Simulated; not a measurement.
# GeCd2Na3O6, r2SCAN +U: a self-consistent calculation at fixed positions

Program: an electronic-structure code (development build), plane waves with its own PAW datasets. The cell is a known structure type with other elements put in, then strained and with its atoms displaced. It was generated, and needn't be a real material.

## Input

Lengths are in Å, energies in eV and positions fractional. Keys for the starting density, mixing and convergence are left out.

```yaml
crystal:
  lattice:
    - [2.841821, 4.837837, 0.017254]
    - [2.764408, -4.793026, 0.029888]
    - [1.877115, 0.022266, -5.272709]
  atoms:
    - { symbol: Ge, position: [0.004524, 0.003679, 0.002659] }
    - { symbol: Cd, position: [0.667296, 0.331335, 0.999721] }
    - { symbol: Cd, position: [0.325479, 0.665329, 0.992608] }
    - { symbol: Na, position: [0.492159, 0.496951, 0.499881] }
    - { symbol: Na, position: [0.838067, 0.171293, 0.503167] }
    - { symbol: Na, position: [0.163266, 0.81925, 0.503575] }
    - { symbol: O, position: [0.641648, 0.930928, 0.223925] }
    - { symbol: O, position: [0.074691, 0.360469, 0.789961] }
    - { symbol: O, position: [0.366994, 0.073046, 0.778796] }
    - { symbol: O, position: [0.933575, 0.640585, 0.221823] }
    - { symbol: O, position: [0.787039, 0.785767, 0.780773] }
    - { symbol: O, position: [0.230311, 0.238152, 0.194322] }
kpoints:
  mp_grid: { grid: [4, 4, 4], shift: [0.5, 0.0, 0.5] }
magnetization:
  spin_polarized: false
scf:
  occupations: { method: fermi_dirac, width: 0.0852 }
  lower_state_search: "off"
hamiltonian:
  pseudopotentials: { kind: paw }
  xc: r2scan
  hubbard:
    projectors: all-electron-ortho-atomic
    sites: [{ species: Cd, l: d, u_eff: 5.7 }]
basis:
  ecutwfc: 500
```

## Result

- Free energy: -28718.9461 eV per cell, -2393.2455 eV per atom (its zero depends on the PAW datasets)
- Energy extrapolated to zero smearing: -28718.8597 eV per cell
- Valence electrons: 117
- k-points at the start of the run: 32
- Spin: not polarised

Electrons near each atom are the smooth valence density's integral over a sphere (radii in Å: Ge 1.40, Cd 1.40, Na 1.40, O 0.95). The spheres may overlap, only waves up to 11 Å⁻¹ are summed, and the values aren't ionic charges.

| Atom | Electrons |
|---|---|
| Ge 1 | 13.74 |
| Cd 2 | 18.80 |
| Cd 3 | 18.85 |
| Na 4 | 8.49 |
| Na 5 | 8.50 |
| Na 6 | 8.49 |
| O 7 | 5.65 |
| O 8 | 5.69 |
| O 9 | 5.66 |
| O 10 | 5.66 |
| O 11 | 5.64 |
| O 12 | 5.69 |

Eigenvalues of the Hubbard occupation matrices (for one spin):

- Cd 2 4d: 0.99 0.99 1.00 1.00 1.00
- Cd 3 4d: 0.99 0.99 1.00 1.00 1.00

Long-wave Fourier components of the smooth valence density, as its integral over the cell times exp(-iG·r), in electrons:

| h k l | d, Å | Re | Im |
|---|---|---|---|
| 0 0 1 | 5.288 | 29.8 | 1.09 |
| 1 -1 0 | 4.815 | -0.96 | 0.57 |
| 1 0 0 | 4.669 | 0.69 | -1.24 |
| 0 1 0 | 4.614 | -1.32 | -0.58 |
| 1 0 1 | 4.147 | -0.22 | -1.48 |
| 0 1 1 | 4.101 | -1.72 | -1.33 |
| 1 -1 1 | 3.565 | -3.46 | -0.77 |
| 1 -1 -1 | 3.555 | -3.00 | 0.04 |
| 1 0 -1 | 3.084 | -5.33 | -0.98 |
| 0 1 -1 | 3.071 | -4.51 | -1.72 |
| 2 -1 0 | 2.763 | 13.7 | 0.62 |
| 1 1 1 | 2.757 | 14.2 | 0.34 |
| 1 -2 0 | 2.728 | 12.6 | 1.15 |
| 1 0 2 | 2.654 | -5.30 | -2.26 |

This state isn't known to be the ground state.
